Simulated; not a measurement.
# F4W2, r2SCAN: a self-consistent calculation at fixed positions

Program: an electronic-structure code (development build), plane waves with its own PAW datasets. The cell is a known structure type with other elements put in, at an estimated volume. It was generated, and needn't be a real material.

## Input

Lengths are in Å, energies in eV and positions fractional. Keys for the starting density, mixing and convergence are left out.

```yaml
crystal:
  lattice:
    - [1.342267, 2.324874, 0.0]
    - [-1.342267, 2.324874, 0.0]
    - [0.0, 0.0, 10.53239]
  atoms:
    - { symbol: F, position: [0.3333, 0.3334, 0.625] }
    - { symbol: F, position: [0.6666, 0.6667, 0.125] }
    - { symbol: F, position: [0.3333, 0.3334, 0.875] }
    - { symbol: F, position: [0.6667, 0.6667, 0.375] }
    - { symbol: W, position: [0.3333, 0.3334, 0.25] }
    - { symbol: W, position: [0.6666, 0.6667, 0.75] }
kpoints:
  mp_grid: { grid: [8, 8, 2], shift: [0.0, 0.0, 0.0] }
magnetization:
  spin_polarized: false
scf:
  occupations: { method: fermi_dirac, width: 0.0107 }
  lower_state_search: "off"
hamiltonian:
  pseudopotentials: { kind: paw }
  xc: r2scan
basis:
  ecutwfc: 500
```

## Result

- Free energy: -24025.0664 eV per cell, -4004.1777 eV per atom (its zero depends on the PAW datasets)
- Energy extrapolated to zero smearing: -24025.0654 eV per cell
- Valence electrons: 56
- k-points at the start of the run: 68
- Spin: not polarised

Electrons near each atom are the smooth valence density's integral over a sphere (radii in Å: F 0.96, W 1.40). The spheres may overlap, only waves up to 11 Å⁻¹ are summed, and the values aren't ionic charges.

| Atom | Electrons |
|---|---|
| F 1 | 6.89 |
| F 2 | 6.89 |
| F 3 | 6.89 |
| F 4 | 6.89 |
| W 5 | 13.49 |
| W 6 | 13.49 |

Long-wave Fourier components of the smooth valence density, as its integral over the cell times exp(-iG·r), in electrons:

| h k l | d, Å | Re | Im |
|---|---|---|---|
| 0 0 2 | 5.266 | -22.2 | 0.00 |
| 0 0 4 | 2.633 | -6.50 | 0.00 |
| 0 1 0 | 2.325 | -14.2 | 0.00 |
| 1 0 0 | 2.325 | -14.2 | 0.00 |
| 1 1 0 | 2.325 | -14.2 | 0.00 |
| 0 1 1 | 2.270 | 2.39 | 0.00 |
| 0 1 -1 | 2.270 | -2.39 | 0.00 |
| 1 0 1 | 2.270 | 2.39 | 0.00 |
| 1 0 -1 | 2.270 | -2.40 | 0.00 |
| 1 1 1 | 2.270 | -2.39 | 0.00 |
| 1 1 -1 | 2.270 | 2.39 | 0.00 |
| 0 1 2 | 2.127 | 4.29 | 0.00 |
| 0 1 -2 | 2.127 | 4.29 | 0.00 |
| 1 0 2 | 2.127 | 4.29 | 0.00 |

This state isn't known to be the ground state.
